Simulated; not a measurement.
# Cu2Ga2S4, r2SCAN: a self-consistent calculation at fixed positions

Program: an electronic-structure code (development build), plane waves with its own PAW datasets. The cell is a known structure type with other elements put in, at an estimated volume. It was generated, and needn't be a real material.

## Input

Lengths are in Å, energies in eV and positions fractional. Keys for the starting density, mixing and convergence are left out.

```yaml
crystal:
  lattice:
    - [0.0, 5.422297, 0.0]
    - [5.422297, 0.0, 0.0]
    - [2.711149, 2.711149, -5.319913]
  atoms:
    - { symbol: Cu, position: [0.0, 0.0, 0.0] }
    - { symbol: Cu, position: [0.75, 0.25, 0.5] }
    - { symbol: Ga, position: [0.5, 0.5, 0.0] }
    - { symbol: Ga, position: [0.25, 0.75, 0.5] }
    - { symbol: S, position: [0.375, 0.37562, 0.75] }
    - { symbol: S, position: [0.62438, 0.125, 0.25] }
    - { symbol: S, position: [0.875, 0.87438, 0.75] }
    - { symbol: S, position: [0.12562, 0.625, 0.25] }
kpoints:
  mp_grid: { grid: [4, 4, 4], shift: [0.0, 0.0, 0.5] }
magnetization:
  spin_polarized: false
scf:
  occupations: { method: methfessel_paxton, width: 0.0172 }
  lower_state_search: "off"
hamiltonian:
  pseudopotentials: { kind: paw }
  xc: r2scan
basis:
  ecutwfc: 500
```

## Result

- Free energy: -24471.8762 eV per cell, -3058.9845 eV per atom (its zero depends on the PAW datasets)
- Energy extrapolated to zero smearing: -24471.8762 eV per cell
- Valence electrons: 88
- k-points at the start of the run: 11
- Spin: not polarised

Electrons near each atom are the smooth valence density's integral over a sphere (radii in Å: Cu 1.40, Ga 1.40, S 1.32). The spheres may overlap, only waves up to 11 Å⁻¹ are summed, and the values aren't ionic charges.

| Atom | Electrons |
|---|---|
| Cu 1 | 18.69 |
| Cu 2 | 18.69 |
| Ga 3 | 12.20 |
| Ga 4 | 12.20 |
| S 5 | 5.45 |
| S 6 | 5.45 |
| S 7 | 5.45 |
| S 8 | 5.45 |

Long-wave Fourier components of the smooth valence density, as its integral over the cell times exp(-iG·r), in electrons:

| h k l | d, Å | Re | Im |
|---|---|---|---|
| 0 1 0 | 4.831 | 6.03 | -6.03 |
| 0 1 1 | 4.831 | 6.03 | 6.03 |
| 1 0 0 | 4.831 | 6.03 | 6.03 |
| 1 0 1 | 4.831 | 6.03 | -6.03 |
| 1 1 0 | 3.111 | 48.0 | 11.2 |
| 1 1 2 | 3.111 | 48.0 | -11.2 |
| 1 -1 1 | 3.111 | 48.0 | 11.2 |
| 1 -1 -1 | 3.111 | 48.0 | -11.2 |
| 0 1 2 | 2.968 | 5.65 | -5.65 |
| 0 1 -1 | 2.968 | 5.65 | 5.65 |
| 1 0 2 | 2.968 | 5.65 | 5.65 |
| 1 0 -1 | 2.968 | 5.65 | -5.65 |
| 0 2 1 | 2.711 | 36.3 | 0.00 |
| 2 0 1 | 2.711 | 36.3 | 0.00 |

This state isn't known to be the ground state.
